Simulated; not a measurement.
# Rh2N6, PBE with spin-orbit coupling: a self-consistent calculation at fixed positions

Program: an electronic-structure code (development build), plane waves with its own PAW datasets. The cell is a known structure type with other elements put in, at an estimated volume. It was generated, and needn't be a real material.

## Input

Lengths are in Å, energies in eV and positions fractional. Keys for the starting density, mixing and convergence are left out.

```yaml
crystal:
  lattice:
    - [2.589544, 4.485221, 0.0]
    - [-2.589544, 4.485221, 0.0]
    - [0.0, 0.0, 2.866587]
  atoms:
    - { symbol: Rh, position: [0.3333, 0.3334, 0.25], spin: 1, spin_axis: [0.0, 0.0, 1.0] }
    - { symbol: Rh, position: [0.6666, 0.6667, 0.75], spin: 1, spin_axis: [0.0, 0.0, 1.0] }
    - { symbol: "N", position: [0.375, 0.917, 0.25] }
    - { symbol: "N", position: [0.083, 0.292, 0.75] }
    - { symbol: "N", position: [0.708, 0.375, 0.25] }
    - { symbol: "N", position: [0.625, 0.083, 0.75] }
    - { symbol: "N", position: [0.917, 0.708, 0.25] }
    - { symbol: "N", position: [0.292, 0.625, 0.75] }
kpoints:
  mp_grid: { grid: [4, 4, 6], shift: [0.0, 0.0, 0.0] }
magnetization:
  noncollinear: true
  spin_orbit: true
scf:
  occupations: { method: fermi_dirac }
hamiltonian:
  pseudopotentials: { kind: paw_fr }
  xc: pbe
basis:
  ecutwfc: 420
```

## Result

- Free energy: -15094.8548 eV per cell, -1886.8569 eV per atom (its zero depends on the PAW datasets)
- Energy extrapolated to zero smearing: -15094.8164 eV per cell
- Valence electrons: 64
- k-points at the start of the run: 64
- Spin: spinor wavefunctions, with every site's spin moment under 0.01 μB

Electrons near each atom are the smooth valence density's integral over a sphere (radii in Å: Rh 1.40, N 1.02). The spheres may overlap, only waves up to 11 Å⁻¹ are summed, and the values aren't ionic charges.

| Atom | Electrons |
|---|---|
| Rh 1 | 17.56 |
| Rh 2 | 17.56 |
| N 3 | 4.74 |
| N 4 | 4.74 |
| N 5 | 4.74 |
| N 6 | 4.74 |
| N 7 | 4.74 |
| N 8 | 4.74 |

Long-wave Fourier components of the smooth valence density, as its integral over the cell times exp(-iG·r), in electrons:

| h k l | d, Å | Re | Im |
|---|---|---|---|
| 0 1 0 | 4.485 | -14.1 | 0.00 |
| 1 0 0 | 4.485 | -14.1 | 0.00 |
| 1 1 0 | 4.485 | -14.1 | 0.00 |
| 1 -1 0 | 2.590 | 11.6 | 0.01 |
| 1 2 0 | 2.590 | 11.6 | -0.01 |
| 2 1 0 | 2.590 | 11.6 | 0.01 |
| 0 1 1 | 2.415 | -10.8 | 0.00 |
| 0 1 -1 | 2.415 | 10.8 | 0.00 |
| 1 0 1 | 2.415 | -10.8 | 0.00 |
| 1 0 -1 | 2.415 | 10.8 | 0.00 |
| 1 1 1 | 2.415 | 10.8 | 0.00 |
| 1 1 -1 | 2.415 | -10.8 | 0.00 |
| 0 2 0 | 2.243 | -9.55 | 0.00 |
| 2 0 0 | 2.243 | -9.55 | 0.00 |

This state isn't known to be the ground state.
